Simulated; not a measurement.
# Sn2Cd2Se8Li4, a composed functional: a self-consistent calculation at fixed positions

Program: an electronic-structure code (development build), plane waves with its own PAW datasets. The cell is a known structure type with other elements put in, at an estimated volume, with no exact symmetry. It was generated, and needn't be a real material.

## Input

Lengths are in Å, energies in eV and positions fractional. Keys for the starting density, mixing and convergence are left out.

```yaml
crystal:
  lattice:
    - [8.07738837, -0.2721829, -0.03739571]
    - [-0.23841159, 7.39732067, 0.02564081]
    - [-0.03049958, 0.02387543, 6.81745008]
  atoms:
    - { symbol: Sn, position: [0.47885, 0.169815, 0.818573] }
    - { symbol: Sn, position: [0.022686, 0.825461, 0.328501] }
    - { symbol: Cd, position: [0.489931, 0.838696, 0.299958] }
    - { symbol: Cd, position: [0.015464, 0.176194, 0.801949] }
    - { symbol: Se, position: [0.485622, 0.1902, 0.172647] }
    - { symbol: Se, position: [0.012585, 0.836756, 0.661806] }
    - { symbol: Se, position: [0.519821, 0.853371, 0.699865] }
    - { symbol: Se, position: [0.043888, 0.184084, 0.234069] }
    - { symbol: Se, position: [0.240332, 0.326191, 0.677936] }
    - { symbol: Se, position: [0.221512, 0.655917, 0.163295] }
    - { symbol: Se, position: [0.723047, 0.363438, 0.700402] }
    - { symbol: Se, position: [0.763822, 0.691597, 0.182878] }
    - { symbol: Li, position: [0.297149, 0.360159, 0.32867] }
    - { symbol: Li, position: [0.259821, 0.694663, 0.797984] }
    - { symbol: Li, position: [0.736665, 0.357692, 0.298559] }
    - { symbol: Li, position: [0.767622, 0.678845, 0.811749] }
kpoints:
  mp_grid: { grid: [3, 3, 3], shift: [0.5, 0.0, 0.5] }
magnetization:
  spin_polarized: false
scf:
  occupations: { method: gaussian, width: 0.0835 }
  lower_state_search: "off"
hamiltonian:
  pseudopotentials: { kind: paw }
  xc: { exchange: b88, correlation: lyp }
basis:
  ecutwfc: 420
```

## Result

- Free energy: -73293.2382 eV per cell, -4580.8274 eV per atom (its zero depends on the PAW datasets)
- Energy extrapolated to zero smearing: -73293.2382 eV per cell
- Valence electrons: 208
- k-points at the start of the run: 14
- Spin: not polarised

Electrons near each atom are the smooth valence density's integral over a sphere (radii in Å: Sn 1.40, Cd 1.40, Se 1.40, Li 1.40). The spheres may overlap, only waves up to 11 Å⁻¹ are summed, and the values aren't ionic charges.

| Atom | Electrons |
|---|---|
| Sn 1 | 12.44 |
| Sn 2 | 12.54 |
| Cd 3 | 18.70 |
| Cd 4 | 18.84 |
| Se 5 | 15.19 |
| Se 6 | 15.29 |
| Se 7 | 15.09 |
| Se 8 | 14.97 |
| Se 9 | 15.34 |
| Se 10 | 15.17 |
| Se 11 | 15.07 |
| Se 12 | 15.15 |
| Li 13 | 3.05 |
| Li 14 | 2.80 |
| Li 15 | 2.63 |
| Li 16 | 2.87 |

Long-wave Fourier components of the smooth valence density, as its integral over the cell times exp(-iG·r), in electrons:

| h k l | d, Å | Re | Im |
|---|---|---|---|
| 1 0 0 | 8.064 | 1.04 | -11.1 |
| 0 1 0 | 7.385 | 22.3 | -1.12 |
| 0 0 1 | 6.817 | -1.95 | 0.40 |
| 1 -1 0 | 5.634 | 6.29 | -0.89 |
| 1 1 0 | 5.276 | -11.6 | -8.24 |
| 1 0 -1 | 5.229 | -0.29 | -6.31 |
| 1 0 1 | 5.184 | -9.12 | 6.37 |
| 0 1 1 | 5.026 | 32.2 | -11.5 |
| 0 1 -1 | 4.993 | -39.9 | -13.0 |
| 1 -1 -1 | 4.367 | -3.87 | -6.51 |
| 1 -1 1 | 4.319 | -3.41 | 4.70 |
| 1 1 -1 | 4.175 | -8.06 | -3.11 |
| 1 1 1 | 4.170 | 1.04 | 8.88 |
| 2 0 0 | 4.032 | 40.8 | -17.3 |

This state isn't known to be the ground state.
